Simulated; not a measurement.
# CaPd5, a composed functional: a self-consistent calculation at fixed positions

Program: an electronic-structure code (development build), plane waves with its own PAW datasets. The cell matches entry 1527060 of the Crystallography Open Database, at 1.019 times its volume per atom.

## Input

Lengths are in Å, energies in eV and positions fractional. Keys for the starting density, mixing and convergence are left out.

```yaml
crystal:
  lattice:
    - [2.589389, 4.484951, 0.0]
    - [-2.589389, 4.484951, 0.0]
    - [0.0, 0.0, 4.25008]
  atoms:
    - { symbol: Ca, position: [0.0, 0.0, 0.0] }
    - { symbol: Pd, position: [0.5, 0.5, 0.5] }
    - { symbol: Pd, position: [0.5, 0.0, 0.5] }
    - { symbol: Pd, position: [0.0, 0.5, 0.5] }
    - { symbol: Pd, position: [0.3333, 0.3334, 0.0] }
    - { symbol: Pd, position: [0.6666, 0.6667, 0.0] }
kpoints:
  mp_grid: { grid: [4, 4, 4], shift: [0.0, 0.0, 0.5] }
magnetization:
  spin_polarized: false
scf:
  occupations: { method: fermi_dirac, width: 0.1084 }
  lower_state_search: "off"
hamiltonian:
  pseudopotentials: { kind: paw }
  xc: { exchange: { slater: 0.26, pbe: 0.74 }, correlation: pbe }
basis:
  ecutwfc: 420
```

## Result

- Free energy: -36431.9028 eV per cell, -6071.9838 eV per atom (its zero depends on the PAW datasets)
- Energy extrapolated to zero smearing: -36431.8011 eV per cell
- Valence electrons: 100
- k-points at the start of the run: 14
- Spin: not polarised

Electrons near each atom are the smooth valence density's integral over a sphere (radii in Å: Ca 1.40, Pd 1.40). The spheres may overlap, only waves up to 11 Å⁻¹ are summed, and the values aren't ionic charges.

| Atom | Electrons |
|---|---|
| Ca 1 | 8.50 |
| Pd 2 | 17.59 |
| Pd 3 | 17.58 |
| Pd 4 | 17.58 |
| Pd 5 | 17.52 |
| Pd 6 | 17.52 |

Long-wave Fourier components of the smooth valence density, as its integral over the cell times exp(-iG·r), in electrons:

| h k l | d, Å | Re | Im |
|---|---|---|---|
| 0 1 0 | 4.485 | -21.9 | 0.00 |
| 1 0 0 | 4.485 | -21.9 | 0.00 |
| 1 1 0 | 4.485 | -21.9 | 0.00 |
| 0 0 1 | 4.250 | -7.12 | 0.00 |
| 0 1 1 | 3.085 | 5.70 | 0.00 |
| 0 1 -1 | 3.085 | 5.70 | 0.00 |
| 1 0 1 | 3.085 | 5.70 | 0.00 |
| 1 0 -1 | 3.085 | 5.70 | 0.00 |
| 1 1 1 | 3.085 | 5.70 | 0.00 |
| 1 1 -1 | 3.085 | 5.70 | 0.00 |
| 1 -1 0 | 2.589 | 14.9 | 0.01 |
| 1 2 0 | 2.589 | 14.9 | -0.01 |
| 2 1 0 | 2.589 | 14.9 | 0.01 |
| 0 2 0 | 2.243 | 21.4 | 0.01 |

This state isn't known to be the ground state.
